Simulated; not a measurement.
# P3Mo2Ho2, PBE: a self-consistent calculation at fixed positions

Program: an electronic-structure code (development build), plane waves with its own PAW datasets. The cell is a known structure type with other elements put in, then strained and with its atoms displaced. It was generated, and needn't be a real material.

## Input

Lengths are in Å, energies in eV and positions fractional. Keys for the starting density, mixing and convergence are left out.

```yaml
crystal:
  lattice:
    - [-0.006666, 3.647931, 0.069688]
    - [6.429918, -1.835626, -0.003961]
    - [2.278345, -0.114661, -5.692101]
  atoms:
    - { symbol: P, position: [0.781855, 0.514644, 0.709751] }
    - { symbol: P, position: [0.257867, 0.461596, 0.258813] }
    - { symbol: P, position: [0.960718, 0.986019, 0.99735] }
    - { symbol: Mo, position: [0.177065, 0.291096, 0.647686] }
    - { symbol: Mo, position: [0.879535, 0.707632, 0.315314] }
    - { symbol: Ho, position: [0.407647, 0.791122, 0.834584] }
    - { symbol: Ho, position: [0.620514, 0.232159, 0.195937] }
kpoints:
  mp_grid: { grid: [5, 3, 3], shift: [0.5, 0.5, 0.0] }
magnetization:
  spin_polarized: false
scf:
  occupations: { method: fermi_dirac }
  lower_state_search: "off"
hamiltonian:
  pseudopotentials: { kind: paw }
  xc: pbe
basis:
  ecutwfc: 420
```

## Result

- Free energy: -34816.8337 eV per cell, -4973.8334 eV per atom (its zero depends on the PAW datasets)
- Energy extrapolated to zero smearing: -34816.1879 eV per cell
- Valence electrons: 85
- k-points at the start of the run: 23
- Spin: not polarised

Electrons near each atom are the smooth valence density's integral over a sphere (radii in Å: P 1.39, Mo 1.40, Ho 1.40). The spheres may overlap, only waves up to 11 Å⁻¹ are summed, and the values aren't ionic charges.

| Atom | Electrons |
|---|---|
| P 1 | 5.00 |
| P 2 | 5.30 |
| P 3 | 5.35 |
| Mo 4 | 12.88 |
| Mo 5 | 12.97 |
| Ho 6 | 19.14 |
| Ho 7 | 19.17 |

Long-wave Fourier components of the smooth valence density, as its integral over the cell times exp(-iG·r), in electrons:

| h k l | d, Å | Re | Im |
|---|---|---|---|
| 0 1 0 | 5.978 | -3.21 | -0.74 |
| 0 0 1 | 5.700 | 6.32 | -2.91 |
| 0 1 1 | 5.184 | -3.28 | 7.87 |
| 0 1 -1 | 3.528 | 20.5 | 2.23 |
| 1 0 0 | 3.498 | -10.2 | 0.74 |
| 1 -1 0 | 3.477 | -8.69 | -1.36 |
| 1 -1 -1 | 3.178 | 11.6 | 0.42 |
| 0 2 1 | 3.168 | -16.9 | 5.54 |
| 1 0 1 | 3.080 | 10.5 | -0.94 |
| 0 1 2 | 3.043 | -28.3 | 4.96 |
| 0 2 0 | 2.989 | -33.2 | 4.53 |
| 1 0 -1 | 2.892 | -33.0 | 3.78 |
| 0 0 2 | 2.850 | -24.9 | 0.97 |
| 1 -1 1 | 2.795 | -33.1 | 3.47 |

This state isn't known to be the ground state.
